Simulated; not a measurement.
# Co8B7SiY4, a composed functional: a self-consistent calculation at fixed positions

Program: an electronic-structure code (development build), plane waves with its own PAW datasets. The cell is a crystal's, with a point defect. It was generated, and needn't be a real material.

## Input

Lengths are in Å, energies in eV and positions fractional. Keys for the starting density, mixing and convergence are left out.

```yaml
crystal:
  lattice:
    - [1.797689, 1.799015, 4.712953]
    - [7.18805, 0.001098, 0.000614]
    - [1.797434, 5.398991, -4.713598]
  atoms:
    - { symbol: Co, position: [0.155947, 0.061195, 0.640876] }
    - { symbol: Co, position: [0.153039, 0.548867, 0.642499] }
    - { symbol: Co, position: [0.625506, 0.297415, 0.106466] }
    - { symbol: Co, position: [0.586943, 0.837084, 0.127109] }
    - { symbol: Co, position: [0.371431, 0.188941, 0.88482] }
    - { symbol: Co, position: [0.38122, 0.681639, 0.877976] }
    - { symbol: Co, position: [0.867111, 0.426845, 0.35518] }
    - { symbol: Co, position: [0.8676, 0.946221, 0.378733] }
    - { symbol: B, position: [0.07024, 0.141054, 0.314698] }
    - { symbol: B, position: [0.026288, 0.668725, 0.291986] }
    - { symbol: Si, position: [0.580252, 0.368354, 0.830923] }
    - { symbol: B, position: [0.588899, 0.882459, 0.823912] }
    - { symbol: B, position: [0.423693, 0.082396, 0.190833] }
    - { symbol: B, position: [0.457614, 0.59127, 0.22188] }
    - { symbol: B, position: [0.878658, 0.361982, 0.662621] }
    - { symbol: B, position: [0.948556, 0.851239, 0.701393] }
    - { symbol: "Y", position: [0.009538, 0.998459, 0.021628] }
    - { symbol: "Y", position: [0.99864, 0.486972, 0.017057] }
    - { symbol: "Y", position: [0.503697, 0.245525, 0.516087] }
    - { symbol: "Y", position: [0.481471, 0.760773, 0.501076] }
kpoints:
  mp_grid: { grid: [4, 3, 3], shift: [0.0, 0.0, 0.0] }
magnetization:
  spin_polarized: false
scf:
  occupations: { method: tetrahedron }
  lower_state_search: "off"
hamiltonian:
  pseudopotentials: { kind: paw }
  xc: { exchange: { rpw86: 0.42, slater: 0.58 }, correlation: lyp }
basis:
  ecutwfc: 420
```

## Result

- Free energy: -57465.7833 eV per cell, -2873.2892 eV per atom (its zero depends on the PAW datasets)
- Valence electrons: 205
- k-points at the start of the run: 19
- Spin: not polarised

Electrons near each atom are the smooth valence density's integral over a sphere (radii in Å: Co 1.39, B 1.15, Si 1.40, Y 1.40). The spheres may overlap, only waves up to 11 Å⁻¹ are summed, and the values aren't ionic charges.

| Atom | Electrons |
|---|---|
| Co 1 | 17.07 |
| Co 2 | 17.07 |
| Co 3 | 17.50 |
| Co 4 | 17.34 |
| Co 5 | 17.44 |
| Co 6 | 17.16 |
| Co 7 | 17.19 |
| Co 8 | 17.09 |
| B 9 | 2.85 |
| B 10 | 2.70 |
| Si 11 | 5.23 |
| B 12 | 2.77 |
| B 13 | 2.99 |
| B 14 | 2.75 |
| B 15 | 2.75 |
| B 16 | 2.71 |
| Y 17 | 9.15 |
| Y 18 | 9.03 |
| Y 19 | 9.06 |
| Y 20 | 9.03 |

Long-wave Fourier components of the smooth valence density, as its integral over the cell times exp(-iG·r), in electrons:

| h k l | d, Å | Re | Im |
|---|---|---|---|
| 0 0 1 | 6.725 | 5.86 | 0.17 |
| 0 1 0 | 6.338 | 4.26 | -5.60 |
| 0 1 1 | 5.725 | -0.27 | -6.04 |
| 1 1 0 | 4.894 | 1.36 | -2.60 |
| 1 0 0 | 4.733 | -7.89 | -4.58 |
| 1 0 -1 | 4.713 | -86.5 | 3.03 |
| 1 1 -1 | 4.130 | 2.54 | -0.69 |
| 0 1 -1 | 3.968 | -0.40 | 1.15 |
| 1 1 1 | 3.804 | -4.51 | 0.13 |
| 0 1 2 | 3.528 | 1.35 | -6.78 |
| 1 -1 -1 | 3.510 | -5.83 | -7.62 |
| 0 0 2 | 3.362 | 11.0 | -3.25 |
| 1 0 1 | 3.362 | 19.2 | -3.14 |
| 1 2 0 | 3.358 | 12.6 | 0.23 |

This state isn't known to be the ground state.
